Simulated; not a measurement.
# Nd2Os4, a composed functional: a self-consistent calculation at fixed positions

Program: an electronic-structure code (development build), plane waves with its own PAW datasets. The cell is a known structure type with other elements put in, then strained and with its atoms displaced. It was generated, and needn't be a real material.

## Input

Lengths are in Å, energies in eV and positions fractional. Keys for the starting density, mixing and convergence are left out.

```yaml
crystal:
  lattice:
    - [0.042626, 3.805828, 3.781537]
    - [3.765683, 0.059823, 3.76434]
    - [3.799037, 3.821985, 0.026468]
  atoms:
    - { symbol: Nd, position: [0.033124, 0.989048, 0.979607] }
    - { symbol: Nd, position: [0.252245, 0.211426, 0.264465] }
    - { symbol: Os, position: [0.591974, 0.628629, 0.606096] }
    - { symbol: Os, position: [0.117579, 0.600665, 0.638628] }
    - { symbol: Os, position: [0.615487, 0.668987, 0.134397] }
    - { symbol: Os, position: [0.628597, 0.15723, 0.569374] }
kpoints:
  mp_grid: { grid: [4, 4, 4], shift: [0.5, 0.0, 0.0] }
magnetization:
  spin_polarized: false
scf:
  occupations: { method: fermi_dirac }
  lower_state_search: "off"
hamiltonian:
  pseudopotentials: { kind: paw }
  xc:
    exchange: { pbe: { weight: 1.0, kappa: 0.918, mu: 0.1171 } }
    correlation: pbesol
basis:
  ecutwfc: 420
```

## Result

- Free energy: -59423.4286 eV per cell, -9903.9048 eV per atom (its zero depends on the PAW datasets)
- Energy extrapolated to zero smearing: -59422.9985 eV per cell
- Valence electrons: 92
- k-points at the start of the run: 32
- Spin: not polarised

Electrons near each atom are the smooth valence density's integral over a sphere (radii in Å: Nd 1.40, Os 1.40). The spheres may overlap, only waves up to 11 Å⁻¹ are summed, and the values aren't ionic charges.

| Atom | Electrons |
|---|---|
| Nd 1 | 11.77 |
| Nd 2 | 11.84 |
| Os 3 | 15.20 |
| Os 4 | 15.08 |
| Os 5 | 15.19 |
| Os 6 | 15.12 |

Long-wave Fourier components of the smooth valence density, as the integral over the cell of the density times exp(-iG·r), in electrons:

| h k l | d, Å | Re | Im |
|---|---|---|---|
| 1 1 1 | 4.401 | -11.8 | -4.89 |
| 0 0 1 | 4.360 | -11.7 | 4.53 |
| 1 0 0 | 4.335 | -9.42 | 3.73 |
| 0 1 0 | 4.309 | -5.54 | 7.75 |
| 1 0 1 | 3.783 | 7.59 | 1.41 |
| 0 1 1 | 3.760 | 3.76 | -0.29 |
| 1 1 0 | 3.760 | 0.07 | -3.14 |
| 1 1 2 | 2.694 | 11.3 | 4.11 |
| 2 1 1 | 2.682 | 11.7 | -6.70 |
| 1 2 1 | 2.662 | 9.33 | -1.29 |
| 1 0 -1 | 2.656 | 10.1 | -5.58 |
| 0 1 -1 | 2.651 | 11.5 | 8.08 |
| 1 -1 0 | 2.641 | 9.83 | 0.89 |
| 2 1 2 | 2.299 | 12.7 | -13.3 |

This state isn't known to be the ground state. Spin polarisation was switched off, and a magnetic state may lie much lower.
